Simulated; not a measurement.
# Ge2Au2Dy2, PBE: a self-consistent calculation at fixed positions

Program: an electronic-structure code (development build), plane waves with its own PAW datasets. The cell matches entry 1510120 of the Crystallography Open Database, at 0.975 times its volume per atom.

## Input

Lengths are in Å, energies in eV and positions fractional. Keys for the starting density, mixing and convergence are left out.

```yaml
crystal:
  lattice:
    - [4.373423, 0.0, 0.0]
    - [-2.186712, 3.787498, 0.0]
    - [0.0, 0.0, 7.224923]
  atoms:
    - { symbol: Ge, position: [0.3333, 0.6667, 0.48] }
    - { symbol: Ge, position: [0.6666, 0.3333, 0.98] }
    - { symbol: Au, position: [0.3333, 0.6667, 0.046] }
    - { symbol: Au, position: [0.6666, 0.3333, 0.546] }
    - { symbol: Dy, position: [0.0, 0.0, 0.0] }
    - { symbol: Dy, position: [0.0, 0.0, 0.5] }
kpoints:
  mp_grid: { grid: [5, 5, 3], shift: [0.0, 0.0, 0.0] }
magnetization:
  spin_polarized: false
scf:
  occupations: { method: fermi_dirac }
  lower_state_search: "off"
hamiltonian:
  pseudopotentials: { kind: paw }
  xc: pbe
basis:
  ecutwfc: 420
```

## Result

- Free energy: -56087.7272 eV per cell, -9347.9545 eV per atom (its zero depends on the PAW datasets)
- Energy extrapolated to zero smearing: -56087.0770 eV per cell
- Valence electrons: 106
- k-points at the start of the run: 24
- Spin: not polarised

Electrons near each atom are the smooth valence density's integral over a sphere (radii in Å: Ge 1.40, Au 1.40, Dy 1.40). The spheres may overlap, only waves up to 11 Å⁻¹ are summed, and the values aren't ionic charges.

| Atom | Electrons |
|---|---|
| Ge 1 | 13.46 |
| Ge 2 | 13.46 |
| Au 3 | 18.36 |
| Au 4 | 18.36 |
| Dy 5 | 18.67 |
| Dy 6 | 18.67 |

Long-wave Fourier components of the smooth valence density, as its integral over the cell times exp(-iG·r), in electrons:

| h k l | d, Å | Re | Im |
|---|---|---|---|
| 0 1 0 | 3.788 | 4.37 | 0.00 |
| 1 -1 0 | 3.788 | 4.36 | -0.01 |
| 1 0 0 | 3.788 | 4.36 | -0.01 |
| 0 0 2 | 3.612 | 72.1 | -9.40 |
| 0 1 1 | 3.354 | 8.52 | 3.59 |
| 0 1 -1 | 3.354 | -8.52 | 3.59 |
| 1 -1 1 | 3.354 | 8.52 | 3.59 |
| 1 -1 -1 | 3.354 | -8.52 | 3.58 |
| 1 0 1 | 3.354 | -8.52 | -3.59 |
| 1 0 -1 | 3.354 | 8.52 | -3.58 |
| 0 1 2 | 2.614 | 5.95 | 3.32 |
| 0 1 -2 | 2.614 | 5.95 | -3.32 |
| 1 0 2 | 2.614 | 5.94 | 3.31 |
| 1 0 -2 | 2.614 | 5.94 | -3.32 |

This state isn't known to be the ground state.
